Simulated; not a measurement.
# HSiGaCa, a composed functional: a self-consistent calculation at fixed positions

Program: an electronic-structure code (development build), plane waves with its own PAW datasets. The cell matches entry 4124017 of the Crystallography Open Database, at 1.004 times its volume per atom.

## Input

Lengths are in Å, energies in eV and positions fractional. Keys for the starting density, mixing and convergence are left out.

```yaml
crystal:
  lattice:
    - [4.095885, 0.0, 0.0]
    - [-2.047943, 3.547144, 0.0]
    - [0.0, 0.0, 4.768371]
  atoms:
    - { symbol: H, position: [0.6667, 0.3333, 0.925] }
    - { symbol: Si, position: [0.3333, 0.6667, 0.4337] }
    - { symbol: Ga, position: [0.6667, 0.3333, 0.5568] }
    - { symbol: Ca, position: [0.0, 0.0, 0.0] }
kpoints:
  mp_grid: { grid: [5, 5, 4], shift: [0.0, 0.0, 0.0] }
magnetization:
  spin_polarized: false
scf:
  occupations: { method: cold, width: 0.0146 }
  lower_state_search: "off"
hamiltonian:
  pseudopotentials: { kind: paw }
  xc: { exchange: { b88: 0.84, pbe: 0.16 }, correlation: pbe }
basis:
  ecutwfc: 420
```

## Result

- Free energy: -6267.5482 eV per cell, -1566.8870 eV per atom (its zero depends on the PAW datasets)
- Energy extrapolated to zero smearing: -6267.5482 eV per cell
- Valence electrons: 28
- k-points at the start of the run: 33
- Spin: not polarised

Electrons near each atom are the smooth valence density's integral over a sphere (radii in Å: H 0.66, Si 1.40, Ga 1.40, Ca 1.40). The spheres may overlap, only waves up to 11 Å⁻¹ are summed, and the values aren't ionic charges.

| Atom | Electrons |
|---|---|
| H 1 | 0.67 |
| Si 2 | 3.38 |
| Ga 3 | 12.27 |
| Ca 4 | 8.43 |

Long-wave Fourier components of the smooth valence density, as its integral over the cell times exp(-iG·r), in electrons:

| h k l | d, Å | Re | Im |
|---|---|---|---|
| 0 0 1 | 4.768 | -4.25 | 3.22 |
| 0 1 0 | 3.547 | 0.12 | -7.78 |
| 1 0 0 | 3.547 | 0.12 | 7.78 |
| 1 -1 0 | 3.547 | 0.12 | -7.77 |
| 0 1 1 | 2.846 | 12.9 | 4.41 |
| 0 1 -1 | 2.846 | 6.30 | 7.40 |
| 1 0 1 | 2.846 | 6.30 | -7.40 |
| 1 0 -1 | 2.846 | 12.9 | -4.41 |
| 1 -1 1 | 2.846 | 12.9 | 4.41 |
| 1 -1 -1 | 2.846 | 6.31 | 7.40 |
| 0 0 2 | 2.384 | 11.1 | -4.44 |
| 1 1 0 | 2.048 | 11.2 | 0.00 |
| 1 -2 0 | 2.048 | 11.2 | 0.00 |
| 2 -1 0 | 2.048 | 11.2 | 0.00 |

This state isn't known to be the ground state.
